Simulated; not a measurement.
# MnSb2O6, r2SCAN: a self-consistent calculation at fixed positions

Program: an electronic-structure code (development build), plane waves with its own PAW datasets. The cell is strained, with displaced atoms. It was generated, and needn't be a real material.

## Input

Lengths are in Å, energies in eV and positions fractional. Keys for the starting density, mixing and convergence are left out.

```yaml
crystal:
  lattice:
    - [5.281032, 0.058272, -0.034482]
    - [-2.590046, 4.653345, -0.020107]
    - [-0.030881, -0.038622, 4.789394]
  atoms:
    - { symbol: Mn, position: [0.994384, 0.988738, 0.003083] }
    - { symbol: Sb, position: [0.349589, 0.673531, 0.493561] }
    - { symbol: Sb, position: [0.654768, 0.32298, 0.508151] }
    - { symbol: O, position: [0.36346, 0.001848, 0.277031] }
    - { symbol: O, position: [0.00083, 0.357193, 0.270886] }
    - { symbol: O, position: [0.636067, 0.642689, 0.245403] }
    - { symbol: O, position: [0.992855, 0.640766, 0.755242] }
    - { symbol: O, position: [0.624167, 0.972924, 0.728998] }
    - { symbol: O, position: [0.356263, 0.364577, 0.742813] }
kpoints:
  mp_grid: { grid: [4, 4, 4], shift: [0.0, 0.5, 0.5] }
magnetization:
  spin_polarized: false
scf:
  occupations: { method: gaussian, width: 0.1503 }
  lower_state_search: "off"
hamiltonian:
  pseudopotentials: { kind: paw }
  xc: r2scan
basis:
  ecutwfc: 500
```

## Result

- Free energy: -20307.6727 eV per cell, -2256.4081 eV per atom (its zero depends on the PAW datasets)
- Energy extrapolated to zero smearing: -20307.6175 eV per cell
- Valence electrons: 81
- k-points at the start of the run: 32
- Spin: not polarised

Electrons near each atom are the smooth valence density's integral over a sphere (radii in Å: Mn 1.40, Sb 1.40, O 0.95). The spheres may overlap, only waves up to 11 Å⁻¹ are summed, and the values aren't ionic charges.

| Atom | Electrons |
|---|---|
| Mn 1 | 13.81 |
| Sb 2 | 13.68 |
| Sb 3 | 13.42 |
| O 4 | 5.75 |
| O 5 | 5.66 |
| O 6 | 5.68 |
| O 7 | 5.62 |
| O 8 | 5.77 |
| O 9 | 5.69 |

Long-wave Fourier components of the smooth valence density, as the integral over the cell of the density times exp(-iG·r), in electrons:

| h k l | d, Å | Re | Im |
|---|---|---|---|
| 0 0 1 | 4.789 | -12.6 | -0.03 |
| 0 1 0 | 4.681 | -0.85 | 1.76 |
| 1 0 0 | 4.642 | -3.99 | 0.39 |
| 1 -1 0 | 4.557 | -0.56 | 0.50 |
| 0 1 -1 | 3.374 | 18.5 | 2.19 |
| 1 0 -1 | 3.365 | 22.7 | 1.04 |
| 0 1 1 | 3.321 | 18.0 | 1.13 |
| 1 -1 -1 | 3.307 | 19.8 | -1.21 |
| 1 0 1 | 3.302 | 21.5 | 0.36 |
| 1 -1 1 | 3.296 | 21.3 | -1.03 |
| 1 1 0 | 2.712 | 12.3 | 0.09 |
| 1 -2 0 | 2.661 | 13.6 | -1.43 |
| 2 -1 0 | 2.640 | 13.8 | -1.13 |
| 0 0 2 | 2.394 | 1.56 | 0.42 |

This state isn't known to be the ground state. Spin polarisation was switched off, and a magnetic state may lie much lower.
